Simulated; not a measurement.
# Ag4P8, PBE: a self-consistent calculation at fixed positions

Program: an electronic-structure code (development build), plane waves with its own PAW datasets. The cell is a slab in vacuum. It was generated, and needn't be a real material.

## Input

Lengths are in Å, energies in eV and positions fractional. Keys for the starting density, mixing and convergence are left out.

```yaml
crystal:
  lattice:
    - [5.067278, 0.0, 0.0]
    - [0.030776, -6.210039, 0.0]
    - [0.0, 0.0, 15.801199]
  atoms:
    - { symbol: Ag, position: [0.456559, 0.060021, 0.291151] }
    - { symbol: Ag, position: [0.980523, 0.941138, 0.168092] }
    - { symbol: Ag, position: [0.561498, 0.696293, 0.38501] }
    - { symbol: Ag, position: [0.994825, 0.309235, 0.069243] }
    - { symbol: P, position: [0.774906, 0.081276, 0.429221] }
    - { symbol: P, position: [0.285248, 0.942058, 0.032997] }
    - { symbol: P, position: [0.236659, 0.68786, 0.253685] }
    - { symbol: P, position: [0.733138, 0.312158, 0.2003] }
    - { symbol: P, position: [0.12533, 0.244347, 0.382629] }
    - { symbol: P, position: [0.601381, 0.744818, 0.077607] }
    - { symbol: P, position: [0.930071, 0.521082, 0.305581] }
    - { symbol: P, position: [0.451979, 0.481454, 0.150992] }
kpoints:
  mp_grid: { grid: [4, 3, 1], shift: [0.0, 0.5, 0.0] }
magnetization:
  spin_polarized: false
scf:
  occupations: { method: fermi_dirac }
  lower_state_search: "off"
hamiltonian:
  pseudopotentials: { kind: paw }
  xc: pbe
basis:
  ecutwfc: 420
```

## Result

- Free energy: -36402.6996 eV per cell, -3033.5583 eV per atom (its zero depends on the PAW datasets)
- Energy extrapolated to zero smearing: -36402.6058 eV per cell
- Valence electrons: 116
- k-points at the start of the run: 7
- Spin: not polarised

Electrons near each atom are the smooth valence density's integral over a sphere (radii in Å: Ag 1.40, P 1.39). The spheres may overlap, only waves up to 11 Å⁻¹ are summed, and the values aren't ionic charges.

| Atom | Electrons |
|---|---|
| Ag 1 | 18.11 |
| Ag 2 | 18.10 |
| Ag 3 | 17.98 |
| Ag 4 | 17.95 |
| P 5 | 4.30 |
| P 6 | 4.37 |
| P 7 | 4.87 |
| P 8 | 5.05 |
| P 9 | 4.51 |
| P 10 | 4.66 |
| P 11 | 4.85 |
| P 12 | 5.10 |

Long-wave Fourier components of the smooth valence density, as its integral over the cell times exp(-iG·r), in electrons:

| h k l | d, Å | Re | Im |
|---|---|---|---|
| 0 0 1 | 15.801 | 10.9 | -80.9 |
| 0 0 2 | 7.901 | -13.8 | -3.70 |
| 0 1 0 | 6.210 | 16.5 | -0.35 |
| 0 1 1 | 5.780 | 3.50 | -29.2 |
| 0 1 -1 | 5.780 | -0.83 | 1.55 |
| 0 0 3 | 5.267 | 10.2 | -22.8 |
| 1 0 0 | 5.067 | 0.83 | 4.34 |
| 0 1 2 | 4.882 | -27.7 | -8.03 |
| 0 1 -2 | 4.882 | -1.13 | -1.46 |
| 1 0 1 | 4.825 | 31.1 | -1.19 |
| 1 0 -1 | 4.825 | 26.7 | -8.21 |
| 1 0 2 | 4.265 | 9.00 | -33.2 |
| 1 0 -2 | 4.265 | 11.9 | 40.3 |
| 0 1 3 | 4.017 | -5.26 | 11.3 |

This state isn't known to be the ground state.
